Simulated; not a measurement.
# GdPd3B, PBE: a self-consistent calculation at fixed positions

Program: an electronic-structure code (development build), plane waves with its own PAW datasets. The cell is disordered. It was generated, and needn't be a real material.

## Input

Lengths are in Å, energies in eV and positions fractional. Keys for the starting density, mixing and convergence are left out.

```yaml
crystal:
  lattice:
    - [4.1023, 0.133684, -0.317197]
    - [-0.190229, 4.426095, -0.163093]
    - [-0.672031, -0.221795, 4.110085]
  atoms:
    - { symbol: Gd, position: [0.506566, 0.555612, 0.513573] }
    - { symbol: Pd, position: [0.757464, 0.243439, 0.033984] }
    - { symbol: Pd, position: [0.020015, 0.162948, 0.580589] }
    - { symbol: Pd, position: [0.307459, 0.890136, 0.009247] }
    - { symbol: B, position: [0.824143, 0.774472, 0.050631] }
kpoints:
  mp_grid: { grid: [5, 4, 5], shift: [0.0, 0.5, 0.0] }
magnetization:
  spin_polarized: false
scf:
  occupations: { method: fermi_dirac }
  lower_state_search: "off"
hamiltonian:
  pseudopotentials: { kind: paw }
  xc: pbe
basis:
  ecutwfc: 420
```

## Result

- Free energy: -30398.3076 eV per cell, -6079.6615 eV per atom (its zero depends on the PAW datasets)
- Energy extrapolated to zero smearing: -30397.9083 eV per cell
- Valence electrons: 75
- k-points at the start of the run: 50
- Spin: not polarised

Electrons near each atom are the smooth valence density's integral over a sphere (radii in Å: Gd 1.40, Pd 1.40, B 1.15). The spheres may overlap, only waves up to 11 Å⁻¹ are summed, and the values aren't ionic charges.

| Atom | Electrons |
|---|---|
| Gd 1 | 16.20 |
| Pd 2 | 17.97 |
| Pd 3 | 17.80 |
| Pd 4 | 17.91 |
| B 5 | 2.95 |

Long-wave Fourier components of the smooth valence density, as its integral over the cell times exp(-iG·r), in electrons:

| h k l | d, Å | Re | Im |
|---|---|---|---|
| 0 1 0 | 4.416 | 6.87 | -11.0 |
| 0 0 1 | 4.035 | 4.31 | 3.55 |
| 1 0 0 | 3.997 | -2.50 | 1.41 |
| 1 0 -1 | 3.256 | -5.78 | -2.21 |
| 0 1 -1 | 3.117 | 11.6 | 1.15 |
| 1 -1 0 | 3.006 | -3.10 | 7.17 |
| 1 1 0 | 2.923 | 28.2 | -24.5 |
| 0 1 1 | 2.858 | 16.3 | 3.69 |
| 1 1 -1 | 2.682 | -4.27 | 1.97 |
| 1 -1 -1 | 2.564 | -27.5 | -20.2 |
| 1 0 1 | 2.550 | -0.02 | 6.03 |
| 1 -1 1 | 2.282 | -31.7 | -6.83 |
| 0 2 0 | 2.208 | -5.62 | -4.60 |
| 1 1 1 | 2.142 | 3.93 | 2.37 |

This state isn't known to be the ground state.
